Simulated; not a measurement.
# Pb2Sb2O4Cl2, a composed functional: a self-consistent calculation at fixed positions

Program: an electronic-structure code (development build), plane waves with its own PAW datasets. The cell is strained, with displaced atoms. It was generated, and needn't be a real material.

## Input

Lengths are in Å, energies in eV and positions fractional. Keys for the starting density, mixing and convergence are left out.

```yaml
crystal:
  lattice:
    - [5.5365, 0.154426, 0.060728]
    - [2.599506, -6.051982, 0.137353]
    - [-0.059048, 0.095203, -5.26102]
  atoms:
    - { symbol: Pb, position: [0.352226, 0.225206, 0.743585] }
    - { symbol: Pb, position: [0.635073, 0.793889, 0.264785] }
    - { symbol: Sb, position: [0.049903, 0.864026, 0.7422] }
    - { symbol: Sb, position: [0.892956, 0.183938, 0.285147] }
    - { symbol: O, position: [0.192662, 0.003463, 0.037111] }
    - { symbol: O, position: [0.766398, 0.007168, 0.496504] }
    - { symbol: O, position: [0.770061, 0.987906, 0.986084] }
    - { symbol: O, position: [0.246479, 0.999754, 0.507466] }
    - { symbol: Cl, position: [0.712955, 0.537216, 0.721186] }
    - { symbol: Cl, position: [0.223088, 0.521198, 0.248314] }
kpoints:
  mp_grid: { grid: [2, 2, 2], shift: [0, 0, 0] }
magnetization:
  spin_polarized: false
scf:
  occupations: { method: fermi_dirac }
hamiltonian:
  pseudopotentials: { kind: paw }
  xc:
    exchange: hjs_pbesol
    correlation: pbesol
    exx: { coeff: 0.334, omega: 0.236 }
basis:
  ecutwfc: 420
```

## Result

The hybrid ran on the mesh above. Its free energy and density were then corrected to a 4×3×4 mesh, by adding the change that a PBEsol run showed between the two meshes.

- Free energy: -40897.5024 eV per cell, -4089.7502 eV per atom (its zero depends on the PAW datasets)
- Valence electrons: 96
- k-points at the start of the run: 8
- Spin: not polarised

Electrons near each atom are the smooth valence density's integral over a sphere (radii in Å: Pb 1.40, Sb 1.40, O 0.95, Cl 1.28). The spheres may overlap, only waves up to 11 Å⁻¹ are summed, and the values aren't ionic charges.

| Atom | Electrons |
|---|---|
| Pb 1 | 11.90 |
| Pb 2 | 11.98 |
| Sb 3 | 13.54 |
| Sb 4 | 13.18 |
| O 5 | 5.74 |
| O 6 | 5.91 |
| O 7 | 5.80 |
| O 8 | 5.78 |
| Cl 9 | 6.22 |
| Cl 10 | 6.21 |

Long-wave Fourier components of the smooth valence density, as its integral over the cell times exp(-iG·r), in electrons:

| h k l | d, Å | Re | Im |
|---|---|---|---|
| 0 1 0 | 6.119 | 28.9 | 0.07 |
| 0 0 1 | 5.258 | -5.67 | -0.43 |
| 1 0 0 | 5.148 | 10.0 | 3.30 |
| 1 1 0 | 4.936 | 4.35 | 1.21 |
| 0 1 -1 | 4.062 | -1.14 | 0.30 |
| 0 1 1 | 3.918 | -0.55 | 2.74 |
| 1 0 -1 | 3.691 | -12.8 | -2.27 |
| 1 0 1 | 3.666 | 13.7 | -1.63 |
| 1 1 -1 | 3.665 | 9.96 | 2.40 |
| 1 1 1 | 3.536 | -10.5 | 2.08 |
| 1 -1 0 | 3.374 | 15.2 | 1.85 |
| 1 2 0 | 3.198 | 7.68 | -0.34 |
| 0 2 0 | 3.059 | 3.83 | 1.45 |
| 1 -1 1 | 2.860 | 33.5 | 7.76 |

This state isn't known to be the ground state.
